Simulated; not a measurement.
# I2O2Cl2, PBE: a self-consistent calculation at fixed positions

Program: an electronic-structure code (development build), plane waves with its own PAW datasets. The cell is strained, with displaced atoms. It was generated, and needn't be a real material.

## Input

Lengths are in Å, energies in eV and positions fractional. Keys for the starting density, mixing and convergence are left out.

```yaml
crystal:
  lattice:
    - [4.010502, 0.025132, -0.013323]
    - [0.021781, 3.509184, 0.021655]
    - [-0.026482, 0.049666, 8.041505]
  atoms:
    - { symbol: I, position: [0.015471, 0.502139, 0.111641] }
    - { symbol: I, position: [0.519114, 0.976939, 0.878974] }
    - { symbol: O, position: [0.999316, 0.979794, 0.956917] }
    - { symbol: O, position: [0.510237, 0.46963, 0.029685] }
    - { symbol: Cl, position: [0.998419, 0.984151, 0.336762] }
    - { symbol: Cl, position: [0.540378, 0.494026, 0.670699] }
kpoints:
  mp_grid: { grid: [5, 5, 3], shift: [0.0, 0.5, 0.0] }
magnetization:
  spin_polarized: false
scf:
  occupations: { method: fermi_dirac }
  lower_state_search: "off"
hamiltonian:
  pseudopotentials: { kind: paw }
  xc: pbe
basis:
  ecutwfc: 420
```

## Result

- Free energy: -18307.4884 eV per cell, -3051.2481 eV per atom (its zero depends on the PAW datasets)
- Energy extrapolated to zero smearing: -18307.4451 eV per cell
- Valence electrons: 60
- k-points at the start of the run: 38
- Spin: not polarised

Electrons near each atom are the smooth valence density's integral over a sphere (radii in Å: I 1.40, O 0.95, Cl 1.28). The spheres may overlap, only waves up to 11 Å⁻¹ are summed, and the values aren't ionic charges.

| Atom | Electrons |
|---|---|
| I 1 | 15.39 |
| I 2 | 15.48 |
| O 3 | 5.80 |
| O 4 | 5.78 |
| Cl 5 | 6.27 |
| Cl 6 | 6.34 |

Long-wave Fourier components of the smooth valence density, as its integral over the cell times exp(-iG·r), in electrons:

| h k l | d, Å | Re | Im |
|---|---|---|---|
| 0 0 1 | 8.041 | 27.8 | 1.26 |
| 0 0 2 | 4.021 | 6.88 | 1.16 |
| 1 0 0 | 4.010 | 0.22 | 1.84 |
| 1 0 -1 | 3.598 | 2.67 | 20.2 |
| 1 0 1 | 3.579 | -2.36 | -20.3 |
| 0 1 0 | 3.509 | -0.08 | 1.73 |
| 0 1 1 | 3.231 | -1.52 | 10.2 |
| 0 1 -1 | 3.201 | 0.12 | -8.62 |
| 1 0 -2 | 2.849 | 2.34 | 9.33 |
| 1 0 2 | 2.830 | -0.29 | -9.90 |
| 0 0 3 | 2.680 | 1.67 | -0.58 |
| 0 1 2 | 2.660 | -3.16 | 25.9 |
| 1 1 0 | 2.657 | -4.28 | 1.48 |
| 0 1 -2 | 2.627 | 0.97 | -26.1 |

This state isn't known to be the ground state.
